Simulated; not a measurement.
# Co2SCr2, r2SCAN: a self-consistent calculation at fixed positions

Program: an electronic-structure code (development build), plane waves with its own PAW datasets. The cell is a known structure type with other elements put in, at an estimated volume. It was generated, and needn't be a real material.

## Input

Lengths are in Å, energies in eV and positions fractional. Keys for the starting density, mixing and convergence are left out.

```yaml
crystal:
  lattice:
    - [-1.811784, 2.431261, 3.770575]
    - [3.623568, 0.0, 0.0]
    - [1.811784, 2.431261, -3.770575]
  atoms:
    - { symbol: Co, position: [0.7242, 0.5, 0.7242] }
    - { symbol: Co, position: [0.2758, 0.5, 0.2758] }
    - { symbol: S, position: [0.0, 0.0, 0.0] }
    - { symbol: Cr, position: [0.29613, 0.79613, 0.70387] }
    - { symbol: Cr, position: [0.70387, 0.20387, 0.29613] }
kpoints:
  mp_grid: { grid: [5, 6, 5], shift: [0.0, 0.0, 0.0] }
magnetization:
  spin_polarized: false
scf:
  occupations: { method: fermi_dirac }
  lower_state_search: "off"
hamiltonian:
  pseudopotentials: { kind: paw }
  xc: r2scan
basis:
  ecutwfc: 500
```

## Result

- Free energy: -17930.8743 eV per cell, -3586.1749 eV per atom (its zero depends on the PAW datasets)
- Energy extrapolated to zero smearing: -17930.7515 eV per cell
- Valence electrons: 68
- k-points at the start of the run: 48
- Spin: not polarised

Electrons near each atom are the smooth valence density's integral over a sphere (radii in Å: Co 1.39, S 1.32, Cr 1.40). The spheres may overlap, only waves up to 11 Å⁻¹ are summed, and the values aren't ionic charges.

| Atom | Electrons |
|---|---|
| Co 1 | 17.31 |
| Co 2 | 17.31 |
| S 3 | 5.59 |
| Cr 4 | 13.20 |
| Cr 5 | 13.20 |

Long-wave Fourier components of the smooth valence density, as its integral over the cell times exp(-iG·r), in electrons:

| h k l | d, Å | Re | Im |
|---|---|---|---|
| 0 0 1 | 4.087 | -7.27 | 0.00 |
| 1 0 0 | 4.087 | -7.27 | 0.00 |
| 1 0 -1 | 3.771 | 13.5 | 0.00 |
| 0 1 0 | 3.266 | -17.8 | 0.00 |
| 1 -1 -1 | 3.266 | -17.8 | 0.00 |
| 0 1 1 | 2.905 | -11.8 | 0.00 |
| 1 -1 0 | 2.905 | -11.8 | 0.00 |
| 1 0 1 | 2.431 | -3.65 | 0.00 |
| 0 1 -1 | 2.301 | 17.4 | 0.00 |
| 1 1 0 | 2.301 | 17.4 | 0.00 |
| 1 -1 -2 | 2.301 | 17.4 | 0.00 |
| 2 -1 -1 | 2.301 | 17.4 | 0.00 |
| 1 0 -2 | 2.233 | 9.08 | 0.00 |
| 2 0 -1 | 2.233 | 9.08 | 0.00 |

This state isn't known to be the ground state.
